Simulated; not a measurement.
# K2H2Cl2, a composed functional: a self-consistent calculation at fixed positions

Program: an electronic-structure code (development build), plane waves with its own PAW datasets. The cell is a known structure type with other elements put in, at an estimated volume. It was generated, and needn't be a real material.

## Input

Lengths are in Å, energies in eV and positions fractional. Keys for the starting density, mixing and convergence are left out.

```yaml
crystal:
  lattice:
    - [4.395853, 0.0, 0.0]
    - [0.0, 4.395853, 0.0]
    - [0.0, 0.0, 7.182154]
  atoms:
    - { symbol: K, position: [0.0, 0.5, 0.215] }
    - { symbol: K, position: [0.5, 0.0, 0.785] }
    - { symbol: H, position: [0.0, 0.0, 0.0] }
    - { symbol: H, position: [0.5, 0.5, 0.0] }
    - { symbol: Cl, position: [0.0, 0.5, 0.65] }
    - { symbol: Cl, position: [0.5, 0.0, 0.35] }
kpoints:
  mp_grid: { grid: [4, 4, 3], shift: [0.5, 0.5, 0.5] }
magnetization:
  spin_polarized: false
scf:
  occupations: { method: fermi_dirac }
  lower_state_search: "off"
hamiltonian:
  pseudopotentials: { kind: paw }
  xc:
    exchange: { pbe: { weight: 1.0, kappa: 1.084, mu: 0.1092 } }
    correlation: pbe
basis:
  ecutwfc: 420
```

## Result

- Free energy: -5161.4339 eV per cell, -860.2390 eV per atom (its zero depends on the PAW datasets)
- Energy extrapolated to zero smearing: -5161.3232 eV per cell
- Valence electrons: 34
- k-points at the start of the run: 6
- Spin: not polarised

Electrons near each atom are the smooth valence density's integral over a sphere (radii in Å: K 1.40, H 0.66, Cl 1.28). The spheres may overlap, only waves up to 11 Å⁻¹ are summed, and the values aren't ionic charges.

| Atom | Electrons |
|---|---|
| K 1 | 7.84 |
| K 2 | 7.84 |
| H 3 | 0.47 |
| H 4 | 0.47 |
| Cl 5 | 6.08 |
| Cl 6 | 6.08 |

Long-wave Fourier components of the smooth valence density, as its integral over the cell times exp(-iG·r), in electrons:

| h k l | d, Å | Re | Im |
|---|---|---|---|
| 0 0 1 | 7.182 | -2.15 | 0.00 |
| 0 1 1 | 3.749 | 0.00 | 4.29 |
| 0 1 -1 | 3.749 | 0.00 | -4.29 |
| 1 0 1 | 3.749 | 0.00 | -4.29 |
| 1 0 -1 | 3.749 | 0.00 | 4.29 |
| 0 0 2 | 3.591 | -11.8 | 0.00 |
| 1 1 0 | 3.108 | -16.5 | 0.00 |
| 1 -1 0 | 3.108 | -16.5 | 0.00 |
| 1 1 1 | 2.853 | 2.81 | 0.00 |
| 1 1 -1 | 2.853 | 2.81 | 0.00 |
| 1 -1 1 | 2.853 | 2.81 | 0.00 |
| 1 -1 -1 | 2.853 | 2.81 | 0.00 |
| 0 1 2 | 2.781 | 0.00 | 9.88 |
| 0 1 -2 | 2.781 | 0.00 | -9.88 |

This state isn't known to be the ground state.
